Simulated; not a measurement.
# Cl6Rb2Bi, r2SCAN: a self-consistent calculation at fixed positions

Program: an electronic-structure code (development build), plane waves with its own PAW datasets. The cell is a known structure type with other elements put in, then strained and with its atoms displaced. It was generated, and needn't be a real material.

## Input

Lengths are in Å, energies in eV and positions fractional. Keys for the starting density, mixing and convergence are left out.

```yaml
crystal:
  lattice:
    - [-0.004984, 5.139728, 5.130886]
    - [5.121557, 0.006021, 5.119881]
    - [5.120217, 5.127382, 0.007362]
  atoms:
    - { symbol: Cl, position: [0.750193, 0.251206, 0.2543] }
    - { symbol: Cl, position: [0.236974, 0.75453, 0.258367] }
    - { symbol: Cl, position: [0.249114, 0.746991, 0.746848] }
    - { symbol: Cl, position: [0.747574, 0.248569, 0.767601] }
    - { symbol: Cl, position: [0.240521, 0.252969, 0.750437] }
    - { symbol: Cl, position: [0.753593, 0.760647, 0.237989] }
    - { symbol: Rb, position: [0.254727, 0.245713, 0.248526] }
    - { symbol: Rb, position: [0.741582, 0.735366, 0.769089] }
    - { symbol: Bi, position: [0.004762, 0.006303, 0.999477] }
kpoints:
  mp_grid: { grid: [3, 3, 3], shift: [0.5, 0.0, 0.5] }
magnetization:
  spin_polarized: false
scf:
  occupations: { method: fermi_dirac }
  lower_state_search: "off"
hamiltonian:
  pseudopotentials: { kind: paw }
  xc: r2scan
basis:
  ecutwfc: 500
```

## Result

- Free energy: -25482.0066 eV per cell, -2831.3341 eV per atom (its zero depends on the PAW datasets)
- Energy extrapolated to zero smearing: -25481.9566 eV per cell
- Valence electrons: 75
- k-points at the start of the run: 14
- Spin: not polarised

Electrons near each atom are the smooth valence density's integral over a sphere (radii in Å: Cl 1.28, Rb 1.40, Bi 1.40). The spheres may overlap, only waves up to 11 Å⁻¹ are summed, and the values aren't ionic charges.

| Atom | Electrons |
|---|---|
| Cl 1 | 6.21 |
| Cl 2 | 6.22 |
| Cl 3 | 6.19 |
| Cl 4 | 6.23 |
| Cl 5 | 6.23 |
| Cl 6 | 6.22 |
| Rb 7 | 7.44 |
| Rb 8 | 7.44 |
| Bi 9 | 12.76 |

Long-wave Fourier components of the smooth valence density, as its integral over the cell times exp(-iG·r), in electrons:

| h k l | d, Å | Re | Im |
|---|---|---|---|
| 1 0 0 | 5.929 | 12.5 | -0.30 |
| 1 1 1 | 5.921 | 12.6 | -0.77 |
| 0 1 0 | 5.912 | 12.0 | -0.48 |
| 0 0 1 | 5.910 | 13.6 | -0.04 |
| 1 0 1 | 5.130 | 9.54 | 1.24 |
| 0 1 1 | 5.123 | 9.42 | -1.59 |
| 1 1 0 | 5.122 | 9.58 | -0.93 |
| 2 1 1 | 3.631 | 10.6 | -0.88 |
| 1 -1 0 | 3.627 | 10.6 | -0.36 |
| 1 0 -1 | 3.623 | 10.4 | 1.61 |
| 1 1 2 | 3.623 | 10.6 | 0.52 |
| 1 2 1 | 3.621 | 10.5 | -0.49 |
| 0 1 -1 | 3.618 | 10.5 | 0.92 |
| 2 0 1 | 3.097 | 8.00 | -0.46 |

This state isn't known to be the ground state.
